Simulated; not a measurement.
# K2H8B2, PBE: a self-consistent calculation at fixed positions

Program: an electronic-structure code (development build), plane waves with its own PAW datasets. The cell matches entry 1533050 of the Crystallography Open Database, at 1.041 times its volume per atom.

## Input

Lengths are in Å, energies in eV and positions fractional. Keys for the starting density, mixing and convergence are left out.

```yaml
crystal:
  lattice:
    - [4.74701, 0.0, 0.0]
    - [0.0, 4.74701, 0.0]
    - [0.0, 0.0, 6.659659]
  atoms:
    - { symbol: K, position: [0.75, 0.25, 0.25] }
    - { symbol: K, position: [0.25, 0.75, 0.75] }
    - { symbol: H, position: [0.25, 0.54, 0.144] }
    - { symbol: H, position: [0.96, 0.25, 0.644] }
    - { symbol: H, position: [0.25, 0.96, 0.144] }
    - { symbol: H, position: [0.54, 0.25, 0.644] }
    - { symbol: H, position: [0.75, 0.46, 0.856] }
    - { symbol: H, position: [0.46, 0.75, 0.356] }
    - { symbol: H, position: [0.75, 0.04, 0.856] }
    - { symbol: H, position: [0.04, 0.75, 0.356] }
    - { symbol: B, position: [0.75, 0.25, 0.75] }
    - { symbol: B, position: [0.25, 0.75, 0.25] }
kpoints:
  mp_grid: { grid: [4, 4, 3], shift: [0.5, 0.5, 0.5] }
magnetization:
  spin_polarized: false
scf:
  occupations: { method: fermi_dirac, width: 0.0603 }
  lower_state_search: "off"
hamiltonian:
  pseudopotentials: { kind: paw }
  xc: pbe
basis:
  ecutwfc: 420
```

## Result

- Free energy: -3519.1628 eV per cell, -293.2636 eV per atom (its zero depends on the PAW datasets)
- Energy extrapolated to zero smearing: -3519.1628 eV per cell
- Valence electrons: 32
- k-points at the start of the run: 6
- Spin: not polarised

Electrons near each atom are the smooth valence density's integral over a sphere (radii in Å: K 1.40, H 0.66, B 1.15). The spheres may overlap, only waves up to 11 Å⁻¹ are summed, and the values aren't ionic charges.

| Atom | Electrons |
|---|---|
| K 1 | 7.81 |
| K 2 | 7.81 |
| H 3 | 0.78 |
| H 4 | 0.78 |
| H 5 | 0.78 |
| H 6 | 0.78 |
| H 7 | 0.78 |
| H 8 | 0.78 |
| H 9 | 0.78 |
| H 10 | 0.78 |
| B 11 | 3.57 |
| B 12 | 3.57 |

Long-wave Fourier components of the smooth valence density, as its integral over the cell times exp(-iG·r), in electrons:

| h k l | d, Å | Re | Im |
|---|---|---|---|
| 0 1 1 | 3.865 | -4.99 | 0.00 |
| 0 1 -1 | 3.865 | 4.99 | 0.00 |
| 1 0 1 | 3.865 | 4.99 | 0.00 |
| 1 0 -1 | 3.865 | -4.99 | 0.00 |
| 1 1 0 | 3.357 | 16.1 | 0.00 |
| 1 -1 0 | 3.357 | -16.1 | 0.00 |
| 0 0 2 | 3.330 | -15.9 | 0.00 |
| 0 1 2 | 2.726 | -1.95 | 0.00 |
| 0 1 -2 | 2.726 | 1.95 | 0.00 |
| 1 0 2 | 2.726 | -1.95 | 0.00 |
| 1 0 -2 | 2.726 | 1.95 | 0.00 |
| 0 2 0 | 2.373 | -9.80 | 0.00 |
| 2 0 0 | 2.373 | -9.80 | 0.00 |
| 1 1 2 | 2.364 | -9.71 | 0.00 |

This state isn't known to be the ground state.
